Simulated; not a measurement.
# SbRuCa3, PBE: a self-consistent calculation at fixed positions

Program: an electronic-structure code (development build), plane waves with its own PAW datasets. The cell is a known structure type with other elements put in, then strained and with its atoms displaced. It was generated, and needn't be a real material.

## Input

Lengths are in Å, energies in eV and positions fractional. Keys for the starting density, mixing and convergence are left out.

```yaml
crystal:
  lattice:
    - [4.887921, 0.095961, 0.013083]
    - [0.095961, 4.822586, -0.059098]
    - [0.013083, -0.059098, 4.89957]
  atoms:
    - { symbol: Sb, position: [0.493695, 0.500231, 0.49667] }
    - { symbol: Ru, position: [0.002784, 0.003011, 0.010748] }
    - { symbol: Ca, position: [0.999672, 0.503202, 0.485133] }
    - { symbol: Ca, position: [0.507495, 0.003382, 0.47721] }
    - { symbol: Ca, position: [0.492604, 0.482844, 0.008935] }
kpoints:
  mp_grid: { grid: [4, 4, 4], shift: [0.0, 0.5, 0.0] }
magnetization:
  spin_polarized: false
scf:
  occupations: { method: gaussian, width: 0.0207 }
  lower_state_search: "off"
hamiltonian:
  pseudopotentials: { kind: paw }
  xc: pbe
basis:
  ecutwfc: 420
```

## Result

- Free energy: -17805.0505 eV per cell, -3561.0101 eV per atom (its zero depends on the PAW datasets)
- Energy extrapolated to zero smearing: -17805.0485 eV per cell
- Valence electrons: 61
- k-points at the start of the run: 32
- Spin: not polarised

Electrons near each atom are the smooth valence density's integral over a sphere (radii in Å: Sb 1.40, Ru 1.40, Ca 1.40). The spheres may overlap, only waves up to 11 Å⁻¹ are summed, and the values aren't ionic charges.

| Atom | Electrons |
|---|---|
| Sb 1 | 14.13 |
| Ru 2 | 14.77 |
| Ca 3 | 8.96 |
| Ca 4 | 9.01 |
| Ca 5 | 8.96 |

Long-wave Fourier components of the smooth valence density, as its integral over the cell times exp(-iG·r), in electrons:

| h k l | d, Å | Re | Im |
|---|---|---|---|
| 0 0 1 | 4.898 | -6.63 | -3.44 |
| 1 0 0 | 4.885 | -6.67 | -0.70 |
| 0 1 0 | 4.819 | -6.62 | -1.08 |
| 1 1 0 | 3.501 | 14.7 | 1.51 |
| 0 1 -1 | 3.478 | 14.9 | -0.39 |
| 1 0 1 | 3.470 | 14.7 | -0.26 |
| 1 0 -1 | 3.449 | 14.6 | -0.50 |
| 0 1 1 | 3.394 | 14.5 | -1.37 |
| 1 -1 0 | 3.365 | 14.4 | 0.07 |
| 1 1 -1 | 2.866 | 16.6 | -0.46 |
| 1 1 1 | 2.830 | 16.6 | -0.14 |
| 1 -1 1 | 2.801 | 16.4 | -0.52 |
| 1 -1 -1 | 2.746 | 16.1 | -0.81 |
| 0 0 2 | 2.449 | 28.7 | 0.98 |

This state isn't known to be the ground state.
